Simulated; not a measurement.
# Cs2AuCl4, r2SCAN: a self-consistent calculation at fixed positions

Program: an electronic-structure code (development build), plane waves with its own PAW datasets. The cell is a crystal's, with a point defect. It was generated, and needn't be a real material.

## Input

Lengths are in Å, energies in eV and positions fractional. Keys for the starting density, mixing and convergence are left out.

```yaml
crystal:
  lattice:
    - [7.475587, 0.027825, 0.003418]
    - [0.027825, 7.473989, -0.052102]
    - [0.002157, -0.032875, 4.687363]
  atoms:
    - { symbol: Cs, position: [0.974098, 0.496159, 0.492746] }
    - { symbol: Cs, position: [0.514527, 0.018081, 0.499169] }
    - { symbol: Au, position: [0.990206, 0.017133, 0.992043] }
    - { symbol: Cl, position: [0.219317, 0.193994, 0.942505] }
    - { symbol: Cl, position: [0.766212, 0.227445, 0.026411] }
    - { symbol: Cl, position: [0.752224, 0.777617, 0.017943] }
    - { symbol: Cl, position: [0.200297, 0.763264, 0.999521] }
kpoints:
  mp_grid: { grid: [3, 3, 4], shift: [0.0, 0.5, 0.5] }
magnetization:
  spin_polarized: false
scf:
  occupations: { method: fermi_dirac, width: 0.0155 }
hamiltonian:
  pseudopotentials: { kind: paw }
  xc: r2scan
basis:
  ecutwfc: 500
```

## Result

- Free energy: -28879.1929 eV per cell, -4125.5990 eV per atom (its zero depends on the PAW datasets)
- Energy extrapolated to zero smearing: -28879.1880 eV per cell
- Valence electrons: 65
- k-points at the start of the run: 18
- Spin: not polarised

Electrons near each atom are the smooth valence density's integral over a sphere (radii in Å: Cs 1.40, Au 1.40, Cl 1.28). The spheres may overlap, only waves up to 11 Å⁻¹ are summed, and the values aren't ionic charges.

| Atom | Electrons |
|---|---|
| Cs 1 | 6.69 |
| Cs 2 | 6.70 |
| Au 3 | 18.00 |
| Cl 4 | 6.38 |
| Cl 5 | 6.31 |
| Cl 6 | 6.21 |
| Cl 7 | 6.21 |

Long-wave Fourier components of the smooth valence density, as its integral over the cell times exp(-iG·r), in electrons:

| h k l | d, Å | Re | Im |
|---|---|---|---|
| 1 0 0 | 7.475 | 21.1 | 3.29 |
| 0 1 0 | 7.473 | 21.9 | -2.43 |
| 1 1 0 | 5.305 | 4.79 | -1.01 |
| 1 -1 0 | 5.266 | 4.11 | 0.91 |
| 0 0 1 | 4.687 | 25.4 | 0.91 |
| 0 1 -1 | 3.996 | 16.1 | -1.52 |
| 1 0 1 | 3.973 | 20.0 | 0.98 |
| 1 0 -1 | 3.969 | 13.9 | -0.54 |
| 0 1 1 | 3.946 | 18.7 | 0.99 |
| 2 0 0 | 3.738 | 4.93 | -1.06 |
| 0 2 0 | 3.737 | 5.19 | -5.61 |
| 1 1 -1 | 3.529 | 20.8 | -0.16 |
| 1 -1 1 | 3.519 | 21.2 | 4.81 |
| 1 1 1 | 3.497 | 22.4 | -1.47 |

This state isn't known to be the ground state.
